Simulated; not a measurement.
# Ba2In4Ir2, PBE: a self-consistent calculation at fixed positions

Program: an electronic-structure code (development build), plane waves with its own PAW datasets. The cell is strained, with displaced atoms. It was generated, and needn't be a real material.

## Input

Lengths are in Å, energies in eV and positions fractional. Keys for the starting density, mixing and convergence are left out.

```yaml
crystal:
  lattice:
    - [4.457713, 0.076544, -0.086352]
    - [2.12946, -5.842671, -0.118342]
    - [0.157004, -0.105244, -8.075841]
  atoms:
    - { symbol: Ba, position: [0.015569, 0.897566, 0.761788] }
    - { symbol: Ba, position: [0.013987, 0.094091, 0.198832] }
    - { symbol: In, position: [0.375654, 0.311665, 0.918551] }
    - { symbol: In, position: [0.616554, 0.675207, 0.450814] }
    - { symbol: In, position: [0.673771, 0.598986, 0.052289] }
    - { symbol: In, position: [0.323016, 0.321009, 0.579167] }
    - { symbol: Ir, position: [0.744049, 0.436285, 0.764329] }
    - { symbol: Ir, position: [0.202388, 0.541386, 0.233322] }
kpoints:
  mp_grid: { grid: [4, 3, 3], shift: [0.0, 0.0, 0.5] }
magnetization:
  spin_polarized: false
scf:
  occupations: { method: fermi_dirac }
  lower_state_search: "off"
hamiltonian:
  pseudopotentials: { kind: paw }
  xc: pbe
basis:
  ecutwfc: 420
```

## Result

- Free energy: -58162.0461 eV per cell, -7270.2558 eV per atom (its zero depends on the PAW datasets)
- Energy extrapolated to zero smearing: -58161.9714 eV per cell
- Valence electrons: 106
- k-points at the start of the run: 19
- Spin: not polarised

Electrons near each atom are the smooth valence density's integral over a sphere (radii in Å: Ba 1.40, In 1.40, Ir 1.40). The spheres may overlap, only waves up to 11 Å⁻¹ are summed, and the values aren't ionic charges.

| Atom | Electrons |
|---|---|
| Ba 1 | 7.42 |
| Ba 2 | 7.42 |
| In 3 | 11.88 |
| In 4 | 11.44 |
| In 5 | 11.75 |
| In 6 | 11.53 |
| Ir 7 | 16.21 |
| Ir 8 | 15.89 |

Long-wave Fourier components of the smooth valence density, as its integral over the cell times exp(-iG·r), in electrons:

| h k l | d, Å | Re | Im |
|---|---|---|---|
| 0 0 1 | 8.069 | 6.19 | 4.47 |
| 0 1 0 | 5.877 | -39.0 | -5.56 |
| 0 1 1 | 4.812 | 12.1 | -3.38 |
| 0 1 -1 | 4.691 | -19.0 | -4.87 |
| 1 0 0 | 4.213 | -8.41 | -0.89 |
| 1 1 0 | 4.117 | 0.34 | -1.74 |
| 0 0 2 | 4.035 | -9.15 | -2.89 |
| 1 0 1 | 3.778 | -9.56 | -2.34 |
| 1 1 1 | 3.737 | 9.36 | 3.32 |
| 1 0 -1 | 3.693 | 14.5 | 8.44 |
| 1 1 -1 | 3.601 | -0.03 | -2.44 |
| 0 1 2 | 3.369 | 1.18 | 3.75 |
| 0 1 -2 | 3.285 | 3.96 | 1.46 |
| 1 -1 0 | 2.994 | 24.8 | -5.28 |

This state isn't known to be the ground state.
